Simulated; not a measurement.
# SrTl, a composed functional: a self-consistent calculation at fixed positions

Program: an electronic-structure code (development build), plane waves with its own PAW datasets. The cell is a known structure type with other elements put in, then strained and with its atoms displaced. It was generated, and needn't be a real material.

## Input

Lengths are in Å, energies in eV and positions fractional. Keys for the starting density, mixing and convergence are left out.

```yaml
crystal:
  lattice:
    - [3.876818, 0.054209, 0.007014]
    - [0.054209, 3.969319, 0.028673]
    - [0.007014, 0.028673, 4.020158]
  atoms:
    - { symbol: Sr, position: [0.970965, 0.966945, 0.990663] }
    - { symbol: Tl, position: [0.435098, 0.358596, 0.524874] }
kpoints:
  mp_grid: { grid: [3, 3, 3], shift: [0, 0, 0] }
magnetization:
  spin_polarized: false
scf:
  occupations: { method: fermi_dirac }
hamiltonian:
  pseudopotentials: { kind: paw }
  xc: { preset: r2scan0, exx: 0.327 }
basis:
  ecutwfc: 500
```

## Result

The hybrid ran on the mesh above. Its free energy and density were then corrected to a 5×5×5 mesh, by adding the change that an r2SCAN run showed between the two meshes.

- Free energy: -15010.6012 eV per cell, -7505.3006 eV per atom (its zero depends on the PAW datasets)
- Valence electrons: 23
- k-points at the start of the run: 14
- Spin: not polarised

Electrons near each atom are the smooth valence density's integral over a sphere (radii in Å: Sr 1.40, Tl 1.40). The spheres may overlap, only waves up to 11 Å⁻¹ are summed, and the values aren't ionic charges.

| Atom | Electrons |
|---|---|
| Sr 1 | 8.06 |
| Tl 2 | 11.39 |

Long-wave Fourier components of the smooth valence density, as its integral over the cell times exp(-iG·r), in electrons:

| h k l | d, Å | Re | Im |
|---|---|---|---|
| 0 0 1 | 4.020 | -2.77 | 1.77 |
| 0 1 0 | 3.968 | 0.30 | -5.67 |
| 1 0 0 | 3.876 | -2.26 | -2.42 |
| 0 1 1 | 2.844 | 8.91 | 5.45 |
| 1 1 0 | 2.812 | 5.61 | 7.77 |
| 0 1 -1 | 2.804 | 7.30 | 6.11 |
| 1 0 1 | 2.795 | 10.2 | 2.57 |
| 1 0 -1 | 2.786 | 9.49 | 3.93 |
| 1 -1 0 | 2.735 | 9.57 | -3.00 |
| 1 1 1 | 2.318 | 0.94 | -2.98 |
| 1 1 -1 | 2.291 | 2.51 | -3.67 |
| 1 -1 -1 | 2.269 | -1.32 | 1.24 |
| 1 -1 1 | 2.253 | -0.61 | 2.88 |
| 0 0 2 | 2.010 | 5.98 | -0.92 |

This state isn't known to be the ground state.
